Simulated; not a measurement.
# Na3F3O3Mo, r2SCAN: a self-consistent calculation at fixed positions

Program: an electronic-structure code (development build), plane waves with its own PAW datasets. The cell is strained, with displaced atoms. It was generated, and needn't be a real material.

## Input

Lengths are in Å, energies in eV and positions fractional. Keys for the starting density, mixing and convergence are left out.

```yaml
crystal:
  lattice:
    - [-0.056473, -3.253993, 4.738985]
    - [2.798863, -1.720905, -4.758659]
    - [5.921774, 0.014525, -0.061208]
  atoms:
    - { symbol: Na, position: [0.222707, 0.451354, 0.317059] }
    - { symbol: F, position: [0.834579, 0.948819, 0.691059] }
    - { symbol: F, position: [0.345346, 0.188191, 0.688397] }
    - { symbol: F, position: [0.138347, 0.488908, 0.687416] }
    - { symbol: O, position: [0.24896, 0.14086, 0.15504] }
    - { symbol: O, position: [0.68733, 0.943174, 0.145136] }
    - { symbol: O, position: [0.894651, 0.609911, 0.137879] }
    - { symbol: Mo, position: [0.992879, 0.990383, 0.997807] }
    - { symbol: Na, position: [0.730478, 0.472972, 0.792803] }
    - { symbol: Na, position: [0.508251, 0.028456, 0.463276] }
kpoints:
  mp_grid: { grid: [4, 5, 4], shift: [0.5, 0.5, 0.5] }
magnetization:
  spin_polarized: false
scf:
  occupations: { method: cold, width: 0.0521 }
  lower_state_search: "off"
hamiltonian:
  pseudopotentials: { kind: paw }
  xc: r2scan
basis:
  ecutwfc: 500
```

## Result

- Free energy: -13577.9563 eV per cell, -1357.7956 eV per atom (its zero depends on the PAW datasets)
- Energy extrapolated to zero smearing: -13577.9563 eV per cell
- Valence electrons: 80
- k-points at the start of the run: 40
- Spin: not polarised

Electrons near each atom are the smooth valence density's integral over a sphere (radii in Å: Na 1.40, F 0.96, O 0.95, Mo 1.40). The spheres may overlap, only waves up to 11 Å⁻¹ are summed, and the values aren't ionic charges.

| Atom | Electrons |
|---|---|
| Na 1 | 8.32 |
| F 2 | 6.77 |
| F 3 | 6.76 |
| F 4 | 6.75 |
| O 5 | 5.73 |
| O 6 | 5.71 |
| O 7 | 5.86 |
| Mo 8 | 14.12 |
| Na 9 | 8.31 |
| Na 10 | 8.31 |

Long-wave Fourier components of the smooth valence density, as its integral over the cell times exp(-iG·r), in electrons:

| h k l | d, Å | Re | Im |
|---|---|---|---|
| 0 0 1 | 4.898 | 4.57 | 3.73 |
| 1 -1 0 | 4.732 | 10.9 | -0.39 |
| 0 1 1 | 4.704 | 9.13 | 1.30 |
| 1 0 0 | 4.682 | 8.96 | -0.90 |
| 1 -1 -1 | 4.164 | 8.63 | -9.99 |
| 0 1 0 | 4.102 | 8.71 | -7.35 |
| 1 0 1 | 4.081 | 8.45 | 10.6 |
| 0 1 2 | 2.958 | 21.0 | -4.75 |
| 1 0 -1 | 2.955 | 20.0 | 6.51 |
| 1 -1 1 | 2.949 | 20.0 | -4.68 |
| 1 -2 -1 | 2.891 | 15.5 | -2.89 |
| 2 -1 0 | 2.874 | 16.7 | 2.89 |
| 1 1 1 | 2.840 | 13.8 | -0.85 |
| 1 -1 -2 | 2.548 | -1.96 | 5.18 |

This state isn't known to be the ground state.
